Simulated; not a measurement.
# Mg2Cd6H, r2SCAN: a self-consistent calculation at fixed positions

Program: an electronic-structure code (development build), plane waves with its own PAW datasets. The cell is a crystal's, with a point defect. It was generated, and needn't be a real material.

## Input

Lengths are in Å, energies in eV and positions fractional. Keys for the starting density, mixing and convergence are left out.

```yaml
crystal:
  lattice:
    - [6.50477, 0.009012, -0.014283]
    - [-3.244581, 5.580879, 0.077072]
    - [-0.01156, 0.065351, 5.219131]
  atoms:
    - { symbol: Mg, position: [0.352478, 0.677983, 0.242181] }
    - { symbol: Mg, position: [0.631168, 0.324826, 0.780402] }
    - { symbol: Cd, position: [0.854938, 0.636071, 0.231152] }
    - { symbol: Cd, position: [0.149869, 0.816054, 0.767799] }
    - { symbol: Cd, position: [0.343634, 0.156529, 0.205737] }
    - { symbol: Cd, position: [0.152731, 0.330687, 0.772904] }
    - { symbol: Cd, position: [0.811542, 0.150196, 0.250011] }
    - { symbol: Cd, position: [0.696257, 0.844785, 0.710291] }
    - { symbol: H, position: [0.040916, 0.524475, 0.07148] }
kpoints:
  mp_grid: { grid: [3, 3, 4], shift: [0.0, 0.0, 0.0] }
magnetization:
  spin_polarized: false
scf:
  occupations: { method: fermi_dirac }
  lower_state_search: "off"
hamiltonian:
  pseudopotentials: { kind: paw }
  xc: r2scan
basis:
  ecutwfc: 500
```

## Result

- Free energy: -53476.3978 eV per cell, -5941.8220 eV per atom (its zero depends on the PAW datasets)
- Energy extrapolated to zero smearing: -53476.3372 eV per cell
- Valence electrons: 141
- k-points at the start of the run: 19
- Spin: not polarised

Electrons near each atom are the smooth valence density's integral over a sphere (radii in Å: Mg 1.40, Cd 1.40, H 0.66). The spheres may overlap, only waves up to 11 Å⁻¹ are summed, and the values aren't ionic charges.

| Atom | Electrons |
|---|---|
| Mg 1 | 8.78 |
| Mg 2 | 8.78 |
| Cd 3 | 18.77 |
| Cd 4 | 18.72 |
| Cd 5 | 18.74 |
| Cd 6 | 18.69 |
| Cd 7 | 18.71 |
| Cd 8 | 18.69 |
| H 9 | 0.66 |

Long-wave Fourier components of the smooth valence density, as its integral over the cell times exp(-iG·r), in electrons:

| h k l | d, Å | Re | Im |
|---|---|---|---|
| 1 0 0 | 5.628 | 11.9 | 2.72 |
| 1 -1 0 | 5.614 | 2.35 | -4.14 |
| 0 1 0 | 5.584 | 8.32 | -0.12 |
| 0 0 1 | 5.218 | 9.75 | -0.56 |
| 0 1 1 | 3.861 | -15.5 | -6.41 |
| 1 -1 -1 | 3.854 | 12.6 | -17.9 |
| 1 0 1 | 3.843 | 14.8 | -3.28 |
| 1 0 -1 | 3.810 | -11.3 | -13.3 |
| 1 -1 1 | 3.791 | -15.6 | -0.66 |
| 0 1 -1 | 3.766 | 9.59 | -6.72 |
| 2 -1 0 | 3.252 | -15.7 | 0.81 |
| 1 1 0 | 3.235 | -15.0 | 8.64 |
| 1 -2 0 | 3.227 | -11.4 | 6.61 |
| 2 0 0 | 2.814 | -37.6 | 0.34 |

This state isn't known to be the ground state.
